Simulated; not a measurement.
# Cu2Cd2O8, a composed functional: a self-consistent calculation at fixed positions

Program: an electronic-structure code (development build), plane waves with its own PAW datasets. The cell is a known structure type with other elements put in, at an estimated volume. It was generated, and needn't be a real material.

## Input

Lengths are in Å, energies in eV and positions fractional. Keys for the starting density, mixing and convergence are left out.

```yaml
crystal:
  lattice:
    - [0.0, 5.07184063, 0.0]
    - [5.07184063, 0.0, 0.0]
    - [2.53592031, 2.53592031, -5.50662643]
  atoms:
    - { symbol: Cu, position: [0.375, 0.125, 0.75] }
    - { symbol: Cu, position: [0.625, 0.875, 0.25] }
    - { symbol: Cd, position: [0.875, 0.625, 0.75] }
    - { symbol: Cd, position: [0.125, 0.375, 0.25] }
    - { symbol: O, position: [0.1331, 0.2821, 0.9158] }
    - { symbol: O, position: [0.7821, 0.9511, 0.4158] }
    - { symbol: O, position: [0.4511, 0.8021, 0.9158] }
    - { symbol: O, position: [0.3021, 0.6331, 0.4158] }
    - { symbol: O, position: [0.8669, 0.7179, 0.0842] }
    - { symbol: O, position: [0.2179, 0.0489, 0.5842] }
    - { symbol: O, position: [0.5489, 0.1979, 0.0842] }
    - { symbol: O, position: [0.6979, 0.3669, 0.5842] }
kpoints:
  mp_grid: { grid: [4, 4, 3], shift: [0.5, 0.5, 0.0] }
magnetization:
  spin_polarized: false
scf:
  occupations: { method: fermi_dirac, width: 0.0398 }
  lower_state_search: "off"
hamiltonian:
  pseudopotentials: { kind: paw }
  xc: { exchange: b88, correlation: lyp }
basis:
  ecutwfc: 420
```

## Result

- Free energy: -34341.8354 eV per cell, -2861.8196 eV per atom (its zero depends on the PAW datasets)
- Energy extrapolated to zero smearing: -34341.8003 eV per cell
- Valence electrons: 126
- k-points at the start of the run: 24
- Spin: not polarised

Electrons near each atom are the smooth valence density's integral over a sphere (radii in Å: Cu 1.40, Cd 1.40, O 0.95). The spheres may overlap, only waves up to 11 Å⁻¹ are summed, and the values aren't ionic charges.

| Atom | Electrons |
|---|---|
| Cu 1 | 20.75 |
| Cu 2 | 20.75 |
| Cd 3 | 18.55 |
| Cd 4 | 18.55 |
| O 5 | 5.53 |
| O 6 | 5.53 |
| O 7 | 5.53 |
| O 8 | 5.53 |
| O 9 | 5.53 |
| O 10 | 5.53 |
| O 11 | 5.53 |
| O 12 | 5.53 |

Long-wave Fourier components of the smooth valence density, as its integral over the cell times exp(-iG·r), in electrons:

| h k l | d, Å | Re | Im |
|---|---|---|---|
| 0 1 0 | 4.607 | 4.30 | 0.00 |
| 0 1 1 | 4.607 | 4.30 | 0.00 |
| 1 0 0 | 4.607 | -4.30 | 0.00 |
| 1 0 1 | 4.607 | 4.30 | 0.00 |
| 1 1 0 | 3.005 | -55.9 | 0.00 |
| 1 1 2 | 3.005 | 55.9 | 0.00 |
| 1 -1 1 | 3.005 | 55.9 | 0.00 |
| 1 -1 -1 | 3.005 | -55.9 | 0.00 |
| 0 1 2 | 2.974 | -7.12 | 0.00 |
| 0 1 -1 | 2.974 | -7.12 | 0.00 |
| 1 0 2 | 2.974 | 7.12 | 0.00 |
| 1 0 -1 | 2.974 | -7.12 | 0.00 |
| 0 0 2 | 2.753 | -36.5 | 0.00 |
| 0 2 1 | 2.536 | 28.2 | 0.00 |

This state isn't known to be the ground state.
